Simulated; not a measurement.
# YbP, a composed functional: a self-consistent calculation at fixed positions

Program: an electronic-structure code (development build), plane waves with its own PAW datasets. The cell is strained, with displaced atoms. It was generated, and needn't be a real material.

## Input

Lengths are in Å, energies in eV and positions fractional. Keys for the starting density, mixing and convergence are left out.

```yaml
crystal:
  lattice:
    - [-0.019207, 2.754028, 2.758997]
    - [2.606869, -0.009236, 2.749026]
    - [2.606448, 2.743636, -0.008815]
  atoms:
    - { symbol: Yb, position: [0.529854, 0.455615, 0.494865] }
    - { symbol: P, position: [0.02211, 0.040168, 0.996296] }
kpoints:
  mp_grid: { grid: [6, 6, 6], shift: [0.0, 0.0, 0.5] }
magnetization:
  spin_polarized: false
scf:
  occupations: { method: gaussian, width: 0.0126 }
  lower_state_search: "off"
hamiltonian:
  pseudopotentials: { kind: paw }
  xc:
    exchange: { pbe: { weight: 1.0, kappa: 0.842, mu: 0.1336 } }
    correlation: pbesol
basis:
  ecutwfc: 420
```

## Result

- Free energy: -14435.4650 eV per cell, -7217.7325 eV per atom (its zero depends on the PAW datasets)
- Energy extrapolated to zero smearing: -14435.4647 eV per cell
- Valence electrons: 29
- k-points at the start of the run: 108
- Spin: not polarised

Electrons near each atom are the smooth valence density's integral over a sphere (radii in Å: Yb 1.40, P 1.39). The spheres may overlap, only waves up to 11 Å⁻¹ are summed, and the values aren't ionic charges.

| Atom | Electrons |
|---|---|
| Yb 1 | 22.29 |
| P 2 | 4.76 |

Long-wave Fourier components of the smooth valence density, as its integral over the cell times exp(-iG·r), in electrons:

| h k l | d, Å | Re | Im |
|---|---|---|---|
| 1 0 0 | 3.141 | -14.5 | 2.87 |
| 0 1 0 | 3.126 | -14.2 | -5.17 |
| 0 0 1 | 3.125 | -14.8 | -0.50 |
| 1 1 1 | 3.111 | -14.8 | -2.82 |
| 1 1 0 | 2.758 | 16.9 | 0.82 |
| 1 0 1 | 2.753 | 16.8 | -2.57 |
| 0 1 1 | 2.616 | 15.4 | 4.24 |
| 2 1 1 | 1.949 | 11.7 | -0.86 |
| 0 1 -1 | 1.948 | 11.4 | 2.73 |
| 1 0 -1 | 1.905 | 11.1 | -2.44 |
| 1 -1 0 | 1.903 | 10.1 | -4.99 |
| 1 2 1 | 1.892 | 10.3 | 4.23 |
| 1 1 2 | 1.890 | 11.1 | 1.65 |
| 2 1 0 | 1.659 | -9.41 | 0.97 |

This state isn't known to be the ground state.
